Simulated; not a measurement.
# S4Cs2Fe2, r2SCAN: a self-consistent calculation at fixed positions

Program: an electronic-structure code (development build), plane waves with its own PAW datasets. The cell matches entry 1534325 of the Crystallography Open Database, at 1.048 times its volume per atom.

## Input

Lengths are in Å, energies in eV and positions fractional. Keys for the starting density, mixing and convergence are left out.

```yaml
crystal:
  lattice:
    - [-3.62079829, 6.0532841, 2.75241609]
    - [3.62079829, -6.0532841, 2.75241609]
    - [3.62079829, 6.0532841, -2.75241609]
  atoms:
    - { symbol: S, position: [0.0, 0.244, 0.244] }
    - { symbol: S, position: [0.0, 0.756, 0.756] }
    - { symbol: Cs, position: [0.329, 0.0, 0.329] }
    - { symbol: Cs, position: [0.671, 0.0, 0.671] }
    - { symbol: Fe, position: [0.242, 0.242, 0.0] }
    - { symbol: Fe, position: [0.758, 0.758, 0.0] }
    - { symbol: S, position: [0.651, 0.5, 0.151] }
    - { symbol: S, position: [0.349, 0.5, 0.849] }
kpoints:
  mp_grid: { grid: [4, 4, 3], shift: [0.0, 0.5, 0.0] }
magnetization:
  spin_polarized: true
scf:
  occupations: { method: fermi_dirac, width: 0.0666 }
hamiltonian:
  pseudopotentials: { kind: paw }
  xc: r2scan
basis:
  ecutwfc: 500
```

## Result

- Free energy: -23975.5571 eV per cell, -2996.9446 eV per atom (its zero depends on the PAW datasets)
- Energy extrapolated to zero smearing: -23975.5571 eV per cell
- Valence electrons: 74
- k-points at the start of the run: 24 (the crystal's symmetry wasn't imposed)
- Spin: collinear
- Total spin moment of the cell: about 0.0 μB

Electrons near each atom are the smooth valence density's integral over a sphere (radii in Å: S 1.32, Cs 1.40, Fe 1.40). The spheres may overlap, only waves up to 11 Å⁻¹ are summed, and the values aren't ionic charges. The spin moments are the program's own, from other spheres that don't overlap.

| Atom | Electrons | Spin moment, μB |
|---|---|---|
| S 1 | 5.41 | 0.00 |
| S 2 | 5.41 | 0.00 |
| Cs 3 | 6.68 | 0.00 |
| Cs 4 | 6.68 | 0.00 |
| Fe 5 | 15.71 | -3.31 |
| Fe 6 | 15.71 | 3.31 |
| S 7 | 5.36 | 0.00 |
| S 8 | 5.36 | 0.00 |

Long-wave Fourier components of the smooth valence density, as its integral over the cell times exp(-iG·r), in electrons:

| h k l | d, Å | Re | Im |
|---|---|---|---|
| 0 0 1 | 6.215 | 28.9 | 0.00 |
| 1 -1 0 | 6.215 | 28.9 | 0.00 |
| 1 -1 1 | 6.053 | 28.4 | 0.00 |
| 0 1 -1 | 5.011 | -0.30 | 0.00 |
| 1 0 0 | 5.011 | -0.30 | 0.00 |
| 0 1 0 | 4.382 | 3.52 | 0.00 |
| 1 0 -1 | 4.382 | 3.52 | 0.00 |
| 1 -1 -1 | 3.621 | 32.8 | 0.00 |
| 0 1 -2 | 3.550 | -0.65 | 0.00 |
| 1 0 1 | 3.550 | -0.65 | 0.00 |
| 1 -2 1 | 3.550 | -0.65 | 0.00 |
| 2 -1 0 | 3.550 | -0.65 | 0.00 |
| 1 -1 2 | 3.525 | 26.1 | 0.00 |
| 2 -2 1 | 3.525 | 26.1 | 0.00 |

This state isn't known to be the ground state.
